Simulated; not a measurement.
# RuSc, a composed functional: a self-consistent calculation at fixed positions

Program: an electronic-structure code (development build), plane waves with its own PAW datasets. The cell is a known structure type with other elements put in, then strained and with its atoms displaced. It was generated, and needn't be a real material.

## Input

Lengths are in Å, energies in eV and positions fractional. Keys for the starting density, mixing and convergence are left out.

```yaml
crystal:
  lattice:
    - [3.259704, 0.001753, -0.006586]
    - [0.001753, 3.264888, -0.008741]
    - [-0.006586, -0.008741, 3.307199]
  atoms:
    - { symbol: Ru, position: [0.015019, 0.024662, 0.003068] }
    - { symbol: Sc, position: [0.499351, 0.48682, 0.502575] }
kpoints:
  mp_grid: { grid: [4, 4, 4], shift: [0, 0, 0] }
magnetization:
  spin_polarized: false
scf:
  occupations: { method: fermi_dirac, width: 0.0255 }
hamiltonian:
  pseudopotentials: { kind: paw }
  xc:
    exchange: pbe
    correlation: pbe
    exx: { coeff: 0.339, omega: 0.203 }
basis:
  ecutwfc: 420
```

## Result

The hybrid ran on the mesh above. Its free energy and density were then corrected to a 6×6×5 mesh, by adding the change that a PBE run showed between the two meshes.

- Free energy: -8018.3922 eV per cell, -4009.1961 eV per atom (its zero depends on the PAW datasets)
- Valence electrons: 27
- k-points at the start of the run: 36
- Spin: not polarised

Electrons near each atom are the smooth valence density's integral over a sphere (radii in Å: Ru 1.40, Sc 1.40). The spheres may overlap, only waves up to 11 Å⁻¹ are summed, and the values aren't ionic charges.

| Atom | Electrons |
|---|---|
| Ru 1 | 15.14 |
| Sc 2 | 9.61 |

Long-wave Fourier components of the smooth valence density, as its integral over the cell times exp(-iG·r), in electrons:

| h k l | d, Å | Re | Im |
|---|---|---|---|
| 0 0 1 | 3.307 | 3.78 | -0.09 |
| 0 1 0 | 3.265 | 3.63 | -2.19 |
| 1 0 0 | 3.260 | 3.69 | -1.02 |
| 0 1 -1 | 2.330 | 12.0 | -0.51 |
| 1 0 -1 | 2.326 | 12.1 | -0.45 |
| 0 1 1 | 2.317 | 11.9 | -0.93 |
| 1 0 1 | 2.317 | 12.0 | -0.88 |
| 1 1 0 | 2.308 | 11.7 | -1.35 |
| 1 -1 0 | 2.305 | 11.9 | 0.06 |
| 1 1 -1 | 1.899 | 1.37 | -1.57 |
| 1 -1 1 | 1.892 | 1.49 | 0.56 |
| 1 -1 -1 | 1.891 | 1.46 | 0.64 |
| 1 1 1 | 1.887 | 1.29 | -1.62 |
| 0 0 2 | 1.654 | 6.87 | -0.25 |

This state isn't known to be the ground state.
